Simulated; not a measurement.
# Li4Zn2Si2Se8, PBE: a self-consistent calculation at fixed positions

Program: an electronic-structure code (development build), plane waves with its own PAW datasets. The cell is a known structure type with other elements put in, at an estimated volume. It was generated, and needn't be a real material.

## Input

Lengths are in Å, energies in eV and positions fractional. Keys for the starting density, mixing and convergence are left out.

```yaml
crystal:
  lattice:
    - [6.524469, 0.0, 0.0]
    - [0.0, 6.861682, 0.0]
    - [-0.007086, 0.0, 8.123768]
  atoms:
    - { symbol: Li, position: [0.375, 0.159, 0.358] }
    - { symbol: Li, position: [0.875, 0.841, 0.858] }
    - { symbol: Li, position: [0.371, 0.6693, 0.092] }
    - { symbol: Li, position: [0.871, 0.3307, 0.592] }
    - { symbol: Zn, position: [0.36664, 0.67509, 0.61002] }
    - { symbol: Zn, position: [0.86664, 0.32491, 0.11002] }
    - { symbol: Si, position: [0.86643, 0.82667, 0.35889] }
    - { symbol: Si, position: [0.36643, 0.17333, 0.85889] }
    - { symbol: Se, position: [0.48956, 0.8181, 0.36109] }
    - { symbol: Se, position: [0.98956, 0.1819, 0.86109] }
    - { symbol: Se, position: [0.48933, 0.343, 0.61073] }
    - { symbol: Se, position: [0.98933, 0.657, 0.11073] }
    - { symbol: Se, position: [0.48955, 0.83501, 0.8544] }
    - { symbol: Se, position: [0.98955, 0.16499, 0.3544] }
    - { symbol: Se, position: [0.997, 0.67102, 0.60871] }
    - { symbol: Se, position: [0.497, 0.32898, 0.10871] }
kpoints:
  mp_grid: { grid: [3, 3, 3], shift: [0.0, 0.5, 0.0] }
magnetization:
  spin_polarized: false
scf:
  occupations: { method: fermi_dirac, width: 0.0394 }
  lower_state_search: "off"
hamiltonian:
  pseudopotentials: { kind: paw }
  xc: pbe
basis:
  ecutwfc: 420
```

## Result

- Free energy: -52493.5600 eV per cell, -3280.8475 eV per atom (its zero depends on the PAW datasets)
- Energy extrapolated to zero smearing: -52493.5600 eV per cell
- Valence electrons: 172
- k-points at the start of the run: 10
- Spin: not polarised

Electrons near each atom are the smooth valence density's integral over a sphere (radii in Å: Li 1.40, Zn 1.40, Si 1.40, Se 1.40). The spheres may overlap, only waves up to 11 Å⁻¹ are summed, and the values aren't ionic charges.

| Atom | Electrons |
|---|---|
| Li 1 | 2.89 |
| Li 2 | 2.89 |
| Li 3 | 2.95 |
| Li 4 | 2.95 |
| Zn 5 | 11.43 |
| Zn 6 | 11.43 |
| Si 7 | 3.11 |
| Si 8 | 3.11 |
| Se 9 | 15.06 |
| Se 10 | 15.06 |
| Se 11 | 15.05 |
| Se 12 | 15.05 |
| Se 13 | 15.07 |
| Se 14 | 15.07 |
| Se 15 | 15.07 |
| Se 16 | 15.07 |

Long-wave Fourier components of the smooth valence density, as its integral over the cell times exp(-iG·r), in electrons:

| h k l | d, Å | Re | Im |
|---|---|---|---|
| 0 1 0 | 6.862 | -9.90 | 0.00 |
| 0 1 1 | 5.242 | -9.43 | -13.8 |
| 0 1 -1 | 5.242 | 9.43 | -13.8 |
| 1 0 -1 | 5.089 | -0.31 | 17.7 |
| 1 0 1 | 5.085 | 17.5 | 2.03 |
| 1 1 0 | 4.728 | 11.8 | -11.0 |
| 1 -1 0 | 4.728 | -11.8 | 11.0 |
| 1 1 -1 | 4.088 | -1.47 | -6.70 |
| 1 -1 -1 | 4.088 | -1.47 | -6.70 |
| 1 1 1 | 4.085 | -9.28 | -1.61 |
| 1 -1 1 | 4.085 | -9.28 | -1.61 |
| 0 0 2 | 4.062 | 2.51 | -15.6 |
| 0 1 2 | 3.495 | -12.5 | 58.9 |
| 0 1 -2 | 3.495 | -12.5 | -58.9 |

This state isn't known to be the ground state.
